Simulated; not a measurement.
# Ba2FeNO6, PBE: a self-consistent calculation at fixed positions

Program: an electronic-structure code (development build), plane waves with its own PAW datasets. The cell is a known structure type with other elements put in, then strained and with its atoms displaced. It was generated, and needn't be a real material.

## Input

Lengths are in Å, energies in eV and positions fractional. Keys for the starting density, mixing and convergence are left out.

```yaml
crystal:
  lattice:
    - [0.056144, 3.887274, 3.887171]
    - [3.973075, -0.02837, 3.971685]
    - [3.897524, 3.896237, 0.047181]
  atoms:
    - { symbol: Ba, position: [0.290601, 0.227196, 0.238726] }
    - { symbol: Ba, position: [0.75944, 0.801238, 0.686686] }
    - { symbol: Fe, position: [0.518693, 0.481071, 0.539032] }
    - { symbol: "N", position: [0.997537, 0.009639, 0.013234] }
    - { symbol: O, position: [0.726137, 0.196605, 0.263174] }
    - { symbol: O, position: [0.253343, 0.745412, 0.224876] }
    - { symbol: O, position: [0.281676, 0.77767, 0.748563] }
    - { symbol: O, position: [0.711471, 0.249649, 0.781901] }
    - { symbol: O, position: [0.187355, 0.302035, 0.790005] }
    - { symbol: O, position: [0.739111, 0.799362, 0.272597] }
kpoints:
  mp_grid: { grid: [4, 4, 4], shift: [0.5, 0.0, 0.5] }
magnetization:
  spin_polarized: false
scf:
  occupations: { method: fermi_dirac }
  lower_state_search: "off"
hamiltonian:
  pseudopotentials: { kind: paw }
  xc: pbe
basis:
  ecutwfc: 420
```

## Result

- Free energy: -20159.0058 eV per cell, -2015.9006 eV per atom (its zero depends on the PAW datasets)
- Energy extrapolated to zero smearing: -20158.8474 eV per cell
- Valence electrons: 77
- k-points at the start of the run: 32
- Spin: not polarised

Electrons near each atom are the smooth valence density's integral over a sphere (radii in Å: Ba 1.40, Fe 1.40, N 1.02, O 0.95). The spheres may overlap, only waves up to 11 Å⁻¹ are summed, and the values aren't ionic charges.

| Atom | Electrons |
|---|---|
| Ba 1 | 7.58 |
| Ba 2 | 7.63 |
| Fe 3 | 16.31 |
| N 4 | 4.29 |
| O 5 | 5.60 |
| O 6 | 5.49 |
| O 7 | 5.52 |
| O 8 | 5.65 |
| O 9 | 5.51 |
| O 10 | 5.57 |

Long-wave Fourier components of the smooth valence density, as its integral over the cell times exp(-iG·r), in electrons:

| h k l | d, Å | Re | Im |
|---|---|---|---|
| 0 1 0 | 4.583 | -4.19 | -1.76 |
| 1 1 1 | 4.539 | -3.14 | 2.57 |
| 0 0 1 | 4.466 | -8.94 | 2.38 |
| 1 0 0 | 4.453 | -12.0 | 2.00 |
| 1 0 1 | 3.906 | 15.5 | -6.69 |
| 0 1 1 | 3.905 | 14.7 | -9.05 |
| 1 1 0 | 3.904 | 15.5 | 4.99 |
| 1 2 1 | 2.809 | 14.1 | 2.66 |
| 0 1 -1 | 2.774 | 9.32 | 3.83 |
| 1 -1 0 | 2.768 | 9.23 | 1.71 |
| 1 1 2 | 2.755 | 9.15 | -8.78 |
| 2 1 1 | 2.748 | 9.31 | -6.49 |
| 1 0 -1 | 2.716 | 10.8 | -2.96 |
| 1 2 0 | 2.384 | -4.26 | 0.10 |

This state isn't known to be the ground state.
